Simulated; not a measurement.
# F6AgSn, r2SCAN: a self-consistent calculation at fixed positions

Program: an electronic-structure code (development build), plane waves with its own PAW datasets. The cell is strained, with displaced atoms. It was generated, and needn't be a real material.

## Input

Lengths are in Å, energies in eV and positions fractional. Keys for the starting density, mixing and convergence are left out.

```yaml
crystal:
  lattice:
    - [5.186884, -0.077931, -0.088581]
    - [-2.589679, 4.822034, -0.016953]
    - [0.026009, -2.918229, 5.101547]
  atoms:
    - { symbol: F, position: [0.248149, 0.852343, 0.737835] }
    - { symbol: F, position: [0.747624, 0.142955, 0.27133] }
    - { symbol: F, position: [0.578234, 0.445914, 0.734555] }
    - { symbol: F, position: [0.435639, 0.566076, 0.273362] }
    - { symbol: F, position: [0.865622, 0.126099, 0.73461] }
    - { symbol: F, position: [0.135334, 0.873658, 0.260696] }
    - { symbol: Ag, position: [0.007262, 0.00639, 0.992209] }
    - { symbol: Sn, position: [0.504002, 0.004175, 0.488251] }
kpoints:
  mp_grid: { grid: [4, 5, 4], shift: [0.5, 0.5, 0.5] }
magnetization:
  spin_polarized: false
scf:
  occupations: { method: fermi_dirac }
  lower_state_search: "off"
hamiltonian:
  pseudopotentials: { kind: paw }
  xc: r2scan
basis:
  ecutwfc: 500
```

## Result

- Free energy: -18500.5402 eV per cell, -2312.5675 eV per atom (its zero depends on the PAW datasets)
- Energy extrapolated to zero smearing: -18500.4623 eV per cell
- Valence electrons: 75
- k-points at the start of the run: 40
- Spin: not polarised

Electrons near each atom are the smooth valence density's integral over a sphere (radii in Å: F 0.96, Ag 1.40, Sn 1.40). The spheres may overlap, only waves up to 11 Å⁻¹ are summed, and the values aren't ionic charges.

| Atom | Electrons |
|---|---|
| F 1 | 6.69 |
| F 2 | 6.75 |
| F 3 | 6.71 |
| F 4 | 6.72 |
| F 5 | 6.74 |
| F 6 | 6.75 |
| Ag 7 | 17.73 |
| Sn 8 | 12.69 |

Long-wave Fourier components of the smooth valence density, as its integral over the cell times exp(-iG·r), in electrons:

| h k l | d, Å | Re | Im |
|---|---|---|---|
| 0 0 1 | 5.064 | 1.17 | 0.07 |
| 0 1 -1 | 4.507 | 1.29 | 0.23 |
| 1 -1 0 | 4.426 | 2.85 | -0.13 |
| 1 0 0 | 4.355 | 1.98 | 0.04 |
| 0 1 0 | 4.121 | 29.2 | -0.29 |
| 1 0 -1 | 3.877 | 26.7 | -3.09 |
| 1 -1 1 | 3.875 | 28.1 | 0.70 |
| 1 -1 -1 | 2.968 | 16.6 | -1.80 |
| 1 0 1 | 2.924 | 18.7 | 0.39 |
| 0 1 -2 | 2.916 | 16.2 | -3.35 |
| 1 -2 1 | 2.731 | 2.22 | 1.69 |
| 1 1 -1 | 2.699 | 9.43 | -2.76 |
| 0 1 1 | 2.612 | 7.00 | -0.34 |
| 2 -1 0 | 2.594 | 1.34 | -0.64 |

This state isn't known to be the ground state.
